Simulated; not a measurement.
# Cr2O4, PBE +U: a self-consistent calculation at fixed positions

Program: an electronic-structure code (development build), plane waves with its own PAW datasets. The cell is a known structure type with other elements put in, at an estimated volume. It was generated, and needn't be a real material.

## Input

Lengths are in Å, energies in eV and positions fractional. Keys for the starting density, mixing and convergence are left out.

```yaml
crystal:
  lattice:
    - [4.54417346, 0.0, 0.0]
    - [0.0, 4.54417346, 0.0]
    - [0.0, 0.0, 2.98712005]
  atoms:
    - { symbol: Cr, position: [0.0, 0.0, 0.0], spin: 2.0 }
    - { symbol: Cr, position: [0.5, 0.5, 0.5], spin: 2.0 }
    - { symbol: O, position: [0.304, 0.304, 0.0] }
    - { symbol: O, position: [0.696, 0.696, 0.0] }
    - { symbol: O, position: [0.804, 0.196, 0.5] }
    - { symbol: O, position: [0.196, 0.804, 0.5] }
kpoints:
  mp_grid: { grid: [4, 4, 6], shift: [0.5, 0.5, 0.0] }
magnetization:
  spin_polarized: true
scf:
  occupations: { method: fermi_dirac, width: 0.0933 }
hamiltonian:
  pseudopotentials: { kind: paw }
  xc: pbe
  hubbard:
    projectors: all-electron-ortho-atomic
    sites: [{ species: Cr, l: d, u_eff: 6.47 }]
basis:
  ecutwfc: 420
```

## Result

- Free energy: -9017.1222 eV per cell, -1502.8537 eV per atom (its zero depends on the PAW datasets)
- Energy extrapolated to zero smearing: -9017.0909 eV per cell
- Valence electrons: 52
- k-points at the start of the run: 12
- Spin: collinear
- Total spin moment of the cell: about 4.0 μB

Electrons near each atom are the smooth valence density's integral over a sphere (radii in Å: Cr 1.40, O 0.95). The spheres may overlap, only waves up to 11 Å⁻¹ are summed, and the values aren't ionic charges. The spin moments are the program's own, from other spheres that don't overlap.

| Atom | Electrons | Spin moment, μB |
|---|---|---|
| Cr 1 | 14.20 | 2.35 |
| Cr 2 | 14.20 | 2.35 |
| O 3 | 5.68 | -0.42 |
| O 4 | 5.68 | -0.42 |
| O 5 | 5.68 | -0.42 |
| O 6 | 5.68 | -0.42 |

Long-wave Fourier components of the smooth valence density, as its integral over the cell times exp(-iG·r), in electrons:

| h k l | d, Å | Re | Im |
|---|---|---|---|
| 1 1 0 | 3.213 | 21.2 | 0.00 |
| 1 -1 0 | 3.213 | 21.2 | 0.00 |
| 0 1 1 | 2.496 | 11.0 | 0.00 |
| 0 1 -1 | 2.496 | 11.0 | 0.00 |
| 1 0 1 | 2.496 | 11.0 | 0.00 |
| 1 0 -1 | 2.496 | 11.0 | 0.00 |
| 0 2 0 | 2.272 | 3.99 | 0.00 |
| 2 0 0 | 2.272 | 3.99 | 0.00 |
| 1 1 1 | 2.188 | -12.0 | 0.00 |
| 1 1 -1 | 2.188 | -12.0 | 0.00 |
| 1 -1 1 | 2.188 | 12.0 | 0.00 |
| 1 -1 -1 | 2.188 | 12.0 | 0.00 |
| 1 2 0 | 2.032 | 7.32 | 0.00 |
| 1 -2 0 | 2.032 | -7.32 | 0.00 |

This state isn't known to be the ground state.
